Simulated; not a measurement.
# Ru2Ge2Nd, revPBE: a self-consistent calculation at fixed positions

Program: an electronic-structure code (development build), plane waves with its own PAW datasets. The cell is strained, with displaced atoms. It was generated, and needn't be a real material.

## Input

Lengths are in Å, energies in eV and positions fractional. Keys for the starting density, mixing and convergence are left out.

```yaml
crystal:
  lattice:
    - [0.009694, 4.265426, -0.020211]
    - [4.289953, 0.009694, -0.004017]
    - [2.154494, 2.161061, -4.994959]
  atoms:
    - { symbol: Ru, position: [0.742585, 0.219077, 0.510786] }
    - { symbol: Ru, position: [0.232041, 0.759872, 0.503452] }
    - { symbol: Ge, position: [0.396322, 0.388809, 0.236216] }
    - { symbol: Ge, position: [0.612475, 0.634682, 0.755471] }
    - { symbol: Nd, position: [0.9998, 0.008533, 0.00094] }
kpoints:
  mp_grid: { grid: [5, 5, 4], shift: [0.0, 0.5, 0.5] }
magnetization:
  spin_polarized: false
scf:
  occupations: { method: fermi_dirac }
  lower_state_search: "off"
hamiltonian:
  pseudopotentials: { kind: paw }
  xc: revpbe
basis:
  ecutwfc: 420
```

## Result

- Free energy: -27705.2379 eV per cell, -5541.0476 eV per atom (its zero depends on the PAW datasets)
- Energy extrapolated to zero smearing: -27704.9506 eV per cell
- Valence electrons: 74
- k-points at the start of the run: 50
- Spin: not polarised

Electrons near each atom are the smooth valence density's integral over a sphere (radii in Å: Ru 1.40, Ge 1.40, Nd 1.40). The spheres may overlap, only waves up to 11 Å⁻¹ are summed, and the values aren't ionic charges.

| Atom | Electrons |
|---|---|
| Ru 1 | 15.27 |
| Ru 2 | 15.27 |
| Ge 3 | 13.35 |
| Ge 4 | 13.51 |
| Nd 5 | 11.49 |

Long-wave Fourier components of the smooth valence density, as the integral over the cell of the density times exp(-iG·r), in electrons:

| h k l | d, Å | Re | Im |
|---|---|---|---|
| 0 0 1 | 4.983 | -14.7 | 1.17 |
| 0 1 1 | 3.943 | -10.2 | 0.21 |
| 0 1 0 | 3.938 | -4.07 | 0.90 |
| 1 0 1 | 3.935 | -7.54 | -0.07 |
| 1 0 0 | 3.908 | -7.74 | 0.54 |
| 1 1 1 | 3.031 | 6.56 | -3.85 |
| 1 -1 0 | 3.018 | 6.65 | 1.00 |
| 1 0 2 | 2.633 | 19.2 | 0.24 |
| 0 1 2 | 2.629 | 18.0 | -0.63 |
| 0 1 -1 | 2.624 | 14.4 | -1.70 |
| 1 0 -1 | 2.609 | 15.4 | -0.54 |
| 1 1 2 | 2.599 | 21.9 | 0.62 |
| 1 -1 1 | 2.587 | 20.9 | -0.30 |
| 1 1 0 | 2.581 | 23.5 | 1.93 |

This state isn't known to be the ground state. Spin polarisation was switched off, and a magnetic state may lie much lower.
